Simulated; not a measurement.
# Te3Be9Sb2, a composed functional: a self-consistent calculation at fixed positions

Program: an electronic-structure code (development build), plane waves with its own PAW datasets. The cell is a known structure type with other elements put in, at an estimated volume, with no exact symmetry. It was generated, and needn't be a real material.

## Input

Lengths are in Å, energies in eV and positions fractional. Keys for the starting density, mixing and convergence are left out.

```yaml
crystal:
  lattice:
    - [2.94034216, 5.36092417, -0.10567595]
    - [-3.0644496, 5.43257779, 0.04460855]
    - [-0.18399267, -0.04316557, 7.62594115]
  atoms:
    - { symbol: Te, position: [0.327105, 0.342912, 0.318305] }
    - { symbol: Te, position: [0.684653, 0.664668, 0.678859] }
    - { symbol: Be, position: [0.369378, 0.844116, 0.321537] }
    - { symbol: Be, position: [0.809332, 0.347518, 0.331262] }
    - { symbol: Be, position: [0.849238, 0.785164, 0.336398] }
    - { symbol: Be, position: [0.201146, 0.135527, 0.670332] }
    - { symbol: Be, position: [0.149789, 0.645432, 0.66929] }
    - { symbol: Be, position: [0.64169, 0.193708, 0.683915] }
    - { symbol: Be, position: [0.479173, 0.530017, 0.991147] }
    - { symbol: Be, position: [0.003942, 0.467514, 0.014628] }
    - { symbol: Be, position: [0.516556, 0.997643, 0.006017] }
    - { symbol: Te, position: [0.011724, 0.986824, 0.011356] }
    - { symbol: Sb, position: [0.339354, 0.327808, 0.815205] }
    - { symbol: Sb, position: [0.657344, 0.655748, 0.176899] }
kpoints:
  mp_grid: { grid: [4, 4, 3], shift: [0.0, 0.0, 0.5] }
magnetization:
  spin_polarized: false
scf:
  occupations: { method: gaussian, width: 0.0369 }
  lower_state_search: "off"
hamiltonian:
  pseudopotentials: { kind: paw }
  xc: { exchange: rpw86, correlation: lda }
basis:
  ecutwfc: 420
```

## Result

- Free energy: -35314.9188 eV per cell, -2522.4942 eV per atom (its zero depends on the PAW datasets)
- Energy extrapolated to zero smearing: -35314.9160 eV per cell
- Valence electrons: 96
- k-points at the start of the run: 26
- Spin: not polarised

Electrons near each atom are the smooth valence density's integral over a sphere (radii in Å: Te 1.40, Be 1.31, Sb 1.40). The spheres may overlap, only waves up to 11 Å⁻¹ are summed, and the values aren't ionic charges.

| Atom | Electrons |
|---|---|
| Te 1 | 14.14 |
| Te 2 | 14.14 |
| Be 3 | 2.05 |
| Be 4 | 1.90 |
| Be 5 | 1.75 |
| Be 6 | 1.71 |
| Be 7 | 1.93 |
| Be 8 | 2.05 |
| Be 9 | 1.99 |
| Be 10 | 1.83 |
| Be 11 | 1.93 |
| Te 12 | 14.14 |
| Sb 13 | 14.15 |
| Sb 14 | 14.24 |

Long-wave Fourier components of the smooth valence density, as its integral over the cell times exp(-iG·r), in electrons:

| h k l | d, Å | Re | Im |
|---|---|---|---|
| 0 0 1 | 7.619 | 13.9 | -0.92 |
| 1 1 0 | 5.395 | -12.6 | -0.01 |
| 0 1 0 | 5.297 | -14.0 | 0.89 |
| 1 0 0 | 5.190 | -12.1 | -0.73 |
| 1 1 -1 | 4.429 | 14.3 | 1.95 |
| 0 1 1 | 4.428 | 12.3 | 1.38 |
| 1 0 -1 | 4.390 | 10.5 | -0.78 |
| 1 1 1 | 4.378 | 10.2 | -3.76 |
| 0 1 -1 | 4.274 | 10.2 | 0.16 |
| 1 0 1 | 4.196 | 8.92 | -1.05 |
| 0 0 2 | 3.809 | -17.3 | -2.61 |
| 0 1 2 | 3.149 | 46.1 | 1.16 |
| 1 0 -2 | 3.145 | -3.20 | 1.45 |
| 1 1 -2 | 3.130 | 45.6 | -0.01 |

This state isn't known to be the ground state.
